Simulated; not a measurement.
# Ba3P3Na2, a composed functional: a self-consistent calculation at fixed positions

Program: an electronic-structure code (development build), plane waves with its own PAW datasets. The cell is a crystal's, with a point defect. It was generated, and needn't be a real material.

## Input

Lengths are in Å, energies in eV and positions fractional. Keys for the starting density, mixing and convergence are left out.

```yaml
crystal:
  lattice:
    - [3.960169, 6.72477, 0.035242]
    - [-3.800323, 6.632483, -0.035833]
    - [0.041857, -0.000201, 4.463293]
  atoms:
    - { symbol: Ba, position: [0.593041, 0.40821, 0.419975] }
    - { symbol: Ba, position: [0.4017, 0.018749, 0.48608] }
    - { symbol: Ba, position: [0.000324, 0.612985, 0.488741] }
    - { symbol: P, position: [0.323314, 0.295342, 0.972026] }
    - { symbol: P, position: [0.643326, 0.687434, 0.074881] }
    - { symbol: Na, position: [0.778491, 0.996055, 0.046524] }
    - { symbol: Na, position: [0.006534, 0.219216, 0.00718] }
    - { symbol: P, position: [0.980079, 0.988082, 0.486082] }
kpoints:
  mp_grid: { grid: [2, 2, 2], shift: [0, 0, 0] }
magnetization:
  spin_polarized: false
scf:
  occupations: { method: fermi_dirac }
hamiltonian:
  pseudopotentials: { kind: paw }
  xc:
    exchange: hjs_pbesol
    correlation: pbesol
    exx: { coeff: 0.327, omega: 0.259 }
basis:
  ecutwfc: 420
```

## Result

The hybrid ran on the mesh above. Its free energy and density were then corrected to a 3×3×4 mesh, by adding the change that a PBEsol run showed between the two meshes.

- Free energy: -22902.7749 eV per cell, -2862.8469 eV per atom (its zero depends on the PAW datasets)
- Valence electrons: 63
- k-points at the start of the run: 8
- Spin: not polarised

Electrons near each atom are the smooth valence density's integral over a sphere (radii in Å: Ba 1.40, P 1.39, Na 1.40). The spheres may overlap, only waves up to 11 Å⁻¹ are summed, and the values aren't ionic charges.

| Atom | Electrons |
|---|---|
| Ba 1 | 7.41 |
| Ba 2 | 7.45 |
| Ba 3 | 7.42 |
| P 4 | 4.44 |
| P 5 | 4.41 |
| Na 6 | 8.48 |
| Na 7 | 8.37 |
| P 8 | 4.46 |

Long-wave Fourier components of the smooth valence density, as its integral over the cell times exp(-iG·r), in electrons:

| h k l | d, Å | Re | Im |
|---|---|---|---|
| 1 0 0 | 6.779 | 4.37 | 7.58 |
| 1 1 0 | 6.677 | -3.42 | 1.29 |
| 0 1 0 | 6.640 | 6.69 | -7.76 |
| 0 0 1 | 4.463 | 1.09 | -7.51 |
| 2 1 0 | 3.901 | -3.39 | 8.28 |
| 1 -1 0 | 3.879 | 6.28 | 3.46 |
| 1 2 0 | 3.822 | -5.72 | -2.62 |
| 1 0 1 | 3.755 | 10.1 | 7.57 |
| 0 1 -1 | 3.732 | 5.89 | -7.39 |
| 1 1 -1 | 3.711 | -0.43 | 0.04 |
| 1 1 1 | 3.710 | 0.23 | -3.97 |
| 1 0 -1 | 3.700 | 1.03 | 4.46 |
| 0 1 1 | 3.677 | 6.55 | -7.90 |
| 2 0 0 | 3.389 | 7.93 | 2.20 |

This state isn't known to be the ground state.
